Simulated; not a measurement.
# Re2Ga2Si2, a composed functional: a self-consistent calculation at fixed positions

Program: an electronic-structure code (development build), plane waves with its own PAW datasets. The cell is strained, with displaced atoms. It was generated, and needn't be a real material.

## Input

Lengths are in Å, energies in eV and positions fractional. Keys for the starting density, mixing and convergence are left out.

```yaml
crystal:
  lattice:
    - [3.101817, 0.027076, -0.0406]
    - [0.027076, 3.147961, 0.023432]
    - [-0.102372, 0.059082, 7.940289]
  atoms:
    - { symbol: Re, position: [0.778686, 0.878318, 0.743668] }
    - { symbol: Re, position: [0.187894, 0.335619, 0.251782] }
    - { symbol: Ga, position: [0.313599, 0.233414, 0.873057] }
    - { symbol: Ga, position: [0.760388, 0.781295, 0.08153] }
    - { symbol: Si, position: [0.69948, 0.707493, 0.395278] }
    - { symbol: Si, position: [0.216117, 0.21864, 0.564864] }
kpoints:
  mp_grid: { grid: [4, 4, 1], shift: [0, 0, 0] }
magnetization:
  spin_polarized: false
scf:
  occupations: { method: gaussian, width: 0.1308 }
hamiltonian:
  pseudopotentials: { kind: paw }
  xc: { preset: r2scan0, exx: 0.089 }
basis:
  ecutwfc: 500
```

## Result

The hybrid ran on the mesh above. Its free energy and density were then corrected to a 6×6×3 mesh, by adding the change that an r2SCAN run showed between the two meshes.

- Free energy: -30613.8955 eV per cell, -5102.3159 eV per atom (its zero depends on the PAW datasets)
- Valence electrons: 64
- k-points at the start of the run: 10
- Spin: not polarised

Electrons near each atom are the smooth valence density's integral over a sphere (radii in Å: Re 1.40, Ga 1.40, Si 1.40). The spheres may overlap, only waves up to 11 Å⁻¹ are summed, and the values aren't ionic charges.

| Atom | Electrons |
|---|---|
| Re 1 | 14.45 |
| Re 2 | 14.32 |
| Ga 3 | 13.32 |
| Ga 4 | 12.74 |
| Si 5 | 4.30 |
| Si 6 | 4.15 |

Long-wave Fourier components of the smooth valence density, as its integral over the cell times exp(-iG·r), in electrons:

| h k l | d, Å | Re | Im |
|---|---|---|---|
| 0 0 1 | 7.938 | 12.8 | 2.04 |
| 0 0 2 | 3.969 | -14.1 | 1.42 |
| 0 1 0 | 3.147 | 4.59 | -1.65 |
| 1 0 0 | 3.101 | 1.78 | 1.23 |
| 0 1 1 | 2.941 | 1.21 | 11.8 |
| 1 0 -1 | 2.914 | 2.21 | 6.12 |
| 0 1 -1 | 2.911 | 2.79 | -8.76 |
| 1 0 1 | 2.863 | -5.96 | -2.18 |
| 0 0 3 | 2.646 | -4.64 | -2.67 |
| 0 1 2 | 2.485 | 14.0 | 4.00 |
| 1 0 -2 | 2.475 | -17.5 | 7.70 |
| 0 1 -2 | 2.448 | -15.0 | 6.37 |
| 1 0 2 | 2.413 | 11.0 | -0.04 |
| 1 1 0 | 2.228 | -23.4 | 9.34 |

This state isn't known to be the ground state.
